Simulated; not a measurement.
# S2Pd, r2SCAN: a self-consistent calculation at fixed positions

Program: an electronic-structure code (development build), plane waves with its own PAW datasets. The cell is a known structure type with other elements put in, at an estimated volume. It was generated, and needn't be a real material.

## Input

Lengths are in Å, energies in eV and positions fractional. Keys for the starting density, mixing and convergence are left out.

```yaml
crystal:
  lattice:
    - [3.5707206, 0.0, 0.0]
    - [-1.78535979, 3.09233498, 0.0]
    - [0.0, 0.0, 4.81929426]
  atoms:
    - { symbol: S, position: [0.3333, 0.6667, 0.255] }
    - { symbol: S, position: [0.6667, 0.3333, 0.745] }
    - { symbol: Pd, position: [0.0, 0.0, 0.0] }
kpoints:
  mp_grid: { grid: [6, 6, 4], shift: [0.0, 0.0, 0.5] }
magnetization:
  spin_polarized: false
scf:
  occupations: { method: fermi_dirac }
  lower_state_search: "off"
hamiltonian:
  pseudopotentials: { kind: paw }
  xc: r2scan
basis:
  ecutwfc: 500
```

## Result

- Free energy: -8798.0747 eV per cell, -2932.6916 eV per atom (its zero depends on the PAW datasets)
- Energy extrapolated to zero smearing: -8798.0611 eV per cell
- Valence electrons: 30
- k-points at the start of the run: 42
- Spin: not polarised

Electrons near each atom are the smooth valence density's integral over a sphere (radii in Å: S 1.32, Pd 1.40). The spheres may overlap, only waves up to 11 Å⁻¹ are summed, and the values aren't ionic charges.

| Atom | Electrons |
|---|---|
| S 1 | 5.29 |
| S 2 | 5.29 |
| Pd 3 | 17.55 |

Long-wave Fourier components of the smooth valence density, as the integral over the cell of the density times exp(-iG·r), in electrons:

| h k l | d, Å | Re | Im |
|---|---|---|---|
| 0 0 1 | 4.819 | 14.6 | 0.00 |
| 0 1 0 | 3.092 | 9.15 | 0.00 |
| 1 0 0 | 3.092 | 9.15 | 0.00 |
| 1 -1 0 | 3.092 | 9.15 | 0.00 |
| 0 1 1 | 2.603 | 13.6 | 0.00 |
| 0 1 -1 | 2.603 | 6.92 | 0.00 |
| 1 0 1 | 2.603 | 6.92 | 0.00 |
| 1 0 -1 | 2.603 | 13.6 | 0.00 |
| 1 -1 1 | 2.603 | 13.6 | 0.00 |
| 1 -1 -1 | 2.603 | 6.92 | 0.00 |
| 0 0 2 | 2.410 | 6.29 | 0.00 |
| 0 1 2 | 1.901 | 7.31 | 0.00 |
| 0 1 -2 | 1.901 | 7.45 | 0.00 |
| 1 0 2 | 1.901 | 7.45 | 0.00 |

This state isn't known to be the ground state.
